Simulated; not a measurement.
# Ag10Eu2, r2SCAN: a self-consistent calculation at fixed positions

Program: an electronic-structure code (development build), plane waves with its own PAW datasets. The cell matches entry 2105375 of the Crystallography Open Database, at 0.996 times its volume per atom.

## Input

Lengths are in Å, energies in eV and positions fractional. Keys for the starting density, mixing and convergence are left out.

```yaml
crystal:
  lattice:
    - [5.61293225, 0.0, 4.63797727]
    - [-2.80646612, 4.86094254, 0.0]
    - [5.61293225, 0.0, -4.63797727]
  atoms:
    - { symbol: Ag, position: [0.16665, 0.6667, 0.16665] }
    - { symbol: Ag, position: [0.66665, 0.6667, 0.66665] }
    - { symbol: Ag, position: [0.3333, 0.3333, 0.3333] }
    - { symbol: Ag, position: [0.8333, 0.3333, 0.8333] }
    - { symbol: Ag, position: [0.0, 0.0, 0.5] }
    - { symbol: Ag, position: [0.5, 0.0, 0.0] }
    - { symbol: Ag, position: [0.0, 0.5, 0.5] }
    - { symbol: Ag, position: [0.5, 0.5, 0.0] }
    - { symbol: Ag, position: [0.25, 0.5, 0.75] }
    - { symbol: Ag, position: [0.75, 0.5, 0.25] }
    - { symbol: Eu, position: [0.0, 0.0, 0.0] }
    - { symbol: Eu, position: [0.5, 0.0, 0.5] }
kpoints:
  mp_grid: { grid: [3, 4, 3], shift: [0.0, 0.0, 0.0] }
magnetization:
  spin_polarized: true
scf:
  occupations: { method: fermi_dirac }
hamiltonian:
  pseudopotentials: { kind: paw }
  xc: r2scan
basis:
  ecutwfc: 500
```

## Result

- Free energy: -93601.9115 eV per cell, -7800.1593 eV per atom (its zero depends on the PAW datasets)
- Energy extrapolated to zero smearing: -93601.7877 eV per cell
- Valence electrons: 224
- k-points at the start of the run: 14
- Spin: collinear

Electrons near each atom are the smooth valence density's integral over a sphere (radii in Å: Ag 1.40, Eu 1.40). The spheres may overlap, only waves up to 11 Å⁻¹ are summed, and the values aren't ionic charges. The spin moments are the program's own, from other spheres that don't overlap.

| Atom | Electrons | Spin moment, μB |
|---|---|---|
| Ag 1 | 18.14 | 0.01 |
| Ag 2 | 18.14 | 0.01 |
| Ag 3 | 18.14 | 0.01 |
| Ag 4 | 18.14 | 0.01 |
| Ag 5 | 18.15 | 0.02 |
| Ag 6 | 18.15 | 0.02 |
| Ag 7 | 18.14 | 0.02 |
| Ag 8 | 18.14 | 0.02 |
| Ag 9 | 18.15 | 0.02 |
| Ag 10 | 18.15 | 0.02 |
| Eu 11 | 14.75 | 6.90 |
| Eu 12 | 14.75 | 6.90 |

Long-wave Fourier components of the smooth valence density, as its integral over the cell times exp(-iG·r), in electrons:

| h k l | d, Å | Re | Im |
|---|---|---|---|
| 0 1 0 | 4.861 | -38.1 | 0.00 |
| 1 0 1 | 4.861 | -38.1 | -0.01 |
| 1 -1 1 | 4.861 | -38.1 | -0.01 |
| 1 0 -1 | 4.638 | -5.83 | 0.00 |
| 1 1 -1 | 3.356 | 21.3 | 0.00 |
| 1 -1 -1 | 3.356 | 21.3 | 0.00 |
| 0 0 2 | 3.356 | 21.3 | -0.01 |
| 2 0 0 | 3.356 | 21.3 | -0.01 |
| 0 1 -2 | 3.356 | 21.3 | 0.01 |
| 2 -1 0 | 3.356 | 21.3 | -0.01 |
| 1 1 1 | 2.807 | 42.3 | 0.02 |
| 1 -2 1 | 2.807 | 42.3 | 0.02 |
| 2 -1 2 | 2.807 | 42.3 | 0.03 |
| 0 2 0 | 2.430 | 57.9 | 0.00 |

This state isn't known to be the ground state.
